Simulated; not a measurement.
# CrRb2F6, r2SCAN: a self-consistent calculation at fixed positions

Program: an electronic-structure code (development build), plane waves with its own PAW datasets. The cell is a slab in vacuum. It was generated, and needn't be a real material.

## Input

Lengths are in Å, energies in eV and positions fractional. Keys for the starting density, mixing and convergence are left out.

```yaml
crystal:
  lattice:
    - [6.110888, 0.0, 0.0]
    - [2.953184, -5.316962, 0.0]
    - [0.0, 0.0, 19.75908367]
  atoms:
    - { symbol: Cr, position: [0.102489, 0.177611, 0.50365152] }
    - { symbol: Rb, position: [0.428019, 0.48079, 0.55957647] }
    - { symbol: Rb, position: [0.819956, 0.857235, 0.43018189] }
    - { symbol: F, position: [0.880019, 0.343541, 0.44332126] }
    - { symbol: F, position: [0.353923, 0.802677, 0.4424783] }
    - { symbol: F, position: [0.470192, 0.054065, 0.56230195] }
    - { symbol: F, position: [0.951732, 0.50246, 0.56981811] }
    - { symbol: F, position: [0.993201, 0.005739, 0.56191483] }
    - { symbol: F, position: [0.322334, 0.34958, 0.43369727] }
kpoints:
  mp_grid: { grid: [4, 4, 1], shift: [0.5, 0.5, 0.0] }
magnetization:
  spin_polarized: false
scf:
  occupations: { method: methfessel_paxton, width: 0.2264 }
  lower_state_search: "off"
hamiltonian:
  pseudopotentials: { kind: paw }
  xc: r2scan
efield:
  axis: 3
  dipole_correction: true
basis:
  ecutwfc: 500
```

## Result

- Free energy: -14799.8719 eV per cell, -1644.4302 eV per atom (its zero depends on the PAW datasets)
- Energy extrapolated to zero smearing: -14799.8538 eV per cell
- Valence electrons: 74
- k-points at the start of the run: 8
- Spin: not polarised

Electrons near each atom are the smooth valence density's integral over a sphere (radii in Å: Cr 1.40, Rb 1.40, F 0.96). The spheres may overlap, only waves up to 11 Å⁻¹ are summed, and the values aren't ionic charges.

| Atom | Electrons |
|---|---|
| Cr 1 | 13.53 |
| Rb 2 | 7.48 |
| Rb 3 | 7.43 |
| F 4 | 6.70 |
| F 5 | 6.61 |
| F 6 | 6.62 |
| F 7 | 6.61 |
| F 8 | 6.64 |
| F 9 | 6.61 |

Long-wave Fourier components of the smooth valence density, as the integral over the cell of the density times exp(-iG·r), in electrons:

| h k l | d, Å | Re | Im |
|---|---|---|---|
| 0 0 1 | 19.759 | -68.6 | 0.38 |
| 0 0 2 | 9.880 | 53.7 | -0.73 |
| 0 0 3 | 6.586 | -32.8 | 1.02 |
| 1 0 0 | 5.342 | 10.2 | -9.79 |
| 0 1 0 | 5.317 | 3.42 | -12.9 |
| 1 1 0 | 5.254 | -4.33 | -8.73 |
| 1 0 1 | 5.157 | -9.45 | 10.2 |
| 1 0 -1 | 5.157 | -10.3 | 9.05 |
| 0 1 1 | 5.134 | -1.84 | 12.8 |
| 0 1 -1 | 5.134 | -5.28 | 12.5 |
| 1 1 1 | 5.078 | 3.88 | 9.17 |
| 1 1 -1 | 5.078 | 3.79 | 9.15 |
| 0 0 4 | 4.940 | 10.6 | -1.15 |
| 1 0 2 | 4.699 | 8.43 | -10.1 |

This state isn't known to be the ground state. Spin polarisation was switched off, and a magnetic state may lie much lower.
